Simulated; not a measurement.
# AuS, a composed functional: a self-consistent calculation at fixed positions

Program: an electronic-structure code (development build), plane waves with its own PAW datasets. The cell is a known structure type with other elements put in, at an estimated volume. It was generated, and needn't be a real material.

## Input

Lengths are in Å, energies in eV and positions fractional. Keys for the starting density, mixing and convergence are left out.

```yaml
crystal:
  lattice:
    - [0.0, 2.684978, 2.684978]
    - [2.684978, 0.0, 2.684978]
    - [2.684978, 2.684978, 0.0]
  atoms:
    - { symbol: Au, position: [0.0, 0.0, 0.0] }
    - { symbol: S, position: [0.25, 0.25, 0.25] }
kpoints:
  mp_grid: { grid: [6, 6, 6], shift: [0.0, 0.0, 0.0] }
magnetization:
  spin_polarized: false
scf:
  occupations: { method: fermi_dirac }
  lower_state_search: "off"
hamiltonian:
  pseudopotentials: { kind: paw }
  xc: { exchange: { b88: 0.41, rpw86: 0.59 }, correlation: pbesol }
basis:
  ecutwfc: 420
```

## Result

- Free energy: -14142.7076 eV per cell, -7071.3538 eV per atom (its zero depends on the PAW datasets)
- Energy extrapolated to zero smearing: -14142.6831 eV per cell
- Valence electrons: 25
- k-points at the start of the run: 16
- Spin: not polarised

Electrons near each atom are the smooth valence density's integral over a sphere (radii in Å: Au 1.40, S 1.32). The spheres may overlap, only waves up to 11 Å⁻¹ are summed, and the values aren't ionic charges.

| Atom | Electrons |
|---|---|
| Au 1 | 18.16 |
| S 2 | 5.71 |

Long-wave Fourier components of the smooth valence density, as its integral over the cell times exp(-iG·r), in electrons:

| h k l | d, Å | Re | Im |
|---|---|---|---|
| 0 0 1 | 3.100 | 12.0 | -2.72 |
| 0 1 0 | 3.100 | 12.0 | -2.72 |
| 1 0 0 | 3.100 | 12.0 | -2.72 |
| 1 1 1 | 3.100 | 12.0 | 2.72 |
| 0 1 1 | 2.685 | 8.39 | 0.00 |
| 1 0 1 | 2.685 | 8.39 | 0.00 |
| 1 1 0 | 2.685 | 8.39 | 0.00 |
| 1 2 1 | 1.899 | 7.06 | 0.00 |
| 2 1 1 | 1.899 | 7.06 | 0.00 |
| 0 1 -1 | 1.899 | 7.06 | 0.00 |
| 1 0 -1 | 1.899 | 7.06 | 0.00 |
| 1 1 2 | 1.899 | 7.06 | 0.00 |
| 1 -1 0 | 1.899 | 7.06 | 0.00 |
| 0 1 2 | 1.619 | 4.56 | 0.14 |

This state isn't known to be the ground state.
